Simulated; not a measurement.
# Al4O8H4, r2SCAN: a self-consistent calculation at fixed positions

Program: an electronic-structure code (development build), plane waves with its own PAW datasets. The cell is strained, with displaced atoms. It was generated, and needn't be a real material.

## Input

Lengths are in Å, energies in eV and positions fractional. Keys for the starting density, mixing and convergence are left out.

```yaml
crystal:
  lattice:
    - [4.464184, -0.023298, -0.067892]
    - [-0.049873, 9.590879, 0.11161]
    - [-0.043888, 0.033705, 2.899977]
  atoms:
    - { symbol: Al, position: [0.039078, 0.857663, 0.25326] }
    - { symbol: Al, position: [0.946404, 0.14818, 0.76965] }
    - { symbol: Al, position: [0.548309, 0.647848, 0.766545] }
    - { symbol: Al, position: [0.459217, 0.356951, 0.253643] }
    - { symbol: O, position: [0.700374, 0.19765, 0.249358] }
    - { symbol: O, position: [0.277429, 0.801428, 0.756761] }
    - { symbol: O, position: [0.213396, 0.301655, 0.734664] }
    - { symbol: O, position: [0.790216, 0.698298, 0.252981] }
    - { symbol: O, position: [0.189672, 0.048222, 0.24547] }
    - { symbol: O, position: [0.800219, 0.951351, 0.753483] }
    - { symbol: O, position: [0.700808, 0.454362, 0.75564] }
    - { symbol: O, position: [0.303923, 0.550643, 0.252201] }
    - { symbol: H, position: [0.403454, 0.086542, 0.249684] }
    - { symbol: H, position: [0.593303, 0.907752, 0.767892] }
    - { symbol: H, position: [0.90542, 0.409695, 0.735783] }
    - { symbol: H, position: [0.086075, 0.590961, 0.251543] }
kpoints:
  mp_grid: { grid: [4, 2, 6], shift: [0.0, 0.5, 0.0] }
magnetization:
  spin_polarized: false
scf:
  occupations: { method: fermi_dirac }
  lower_state_search: "off"
hamiltonian:
  pseudopotentials: { kind: paw }
  xc: r2scan
basis:
  ecutwfc: 500
```

## Result

- Free energy: -6792.6769 eV per cell, -424.5423 eV per atom (its zero depends on the PAW datasets)
- Energy extrapolated to zero smearing: -6792.6769 eV per cell
- Valence electrons: 64
- k-points at the start of the run: 24
- Spin: not polarised

Electrons near each atom are the smooth valence density's integral over a sphere (radii in Å: Al 1.40, O 0.95, H 0.66). The spheres may overlap, only waves up to 11 Å⁻¹ are summed, and the values aren't ionic charges.

| Atom | Electrons |
|---|---|
| Al 1 | 3.59 |
| Al 2 | 3.42 |
| Al 3 | 3.46 |
| Al 4 | 3.44 |
| O 5 | 5.89 |
| O 6 | 5.88 |
| O 7 | 5.88 |
| O 8 | 5.90 |
| O 9 | 5.97 |
| O 10 | 5.98 |
| O 11 | 5.96 |
| O 12 | 5.94 |
| H 13 | 0.94 |
| H 14 | 0.95 |
| H 15 | 0.94 |
| H 16 | 0.87 |

Long-wave Fourier components of the smooth valence density, as the integral over the cell of the density times exp(-iG·r), in electrons:

| h k l | d, Å | Re | Im |
|---|---|---|---|
| 0 1 0 | 9.589 | 0.02 | 0.23 |
| 0 2 0 | 4.794 | 0.17 | -0.24 |
| 1 0 0 | 4.463 | 0.25 | 0.08 |
| 1 -1 0 | 4.061 | 5.57 | -0.62 |
| 1 1 0 | 4.031 | 5.49 | 0.56 |
| 1 -2 0 | 3.283 | -0.46 | 0.08 |
| 1 2 0 | 3.251 | 0.78 | 0.72 |
| 0 3 0 | 3.196 | -0.03 | 0.24 |
| 0 0 1 | 2.898 | 0.11 | -0.04 |
| 0 1 1 | 2.792 | 0.42 | 0.39 |
| 0 1 -1 | 2.757 | 0.46 | 0.53 |
| 1 -3 0 | 2.611 | 6.02 | 0.41 |
| 1 3 0 | 2.586 | 6.07 | -0.91 |
| 0 2 1 | 2.506 | -19.3 | 0.05 |

This state isn't known to be the ground state.
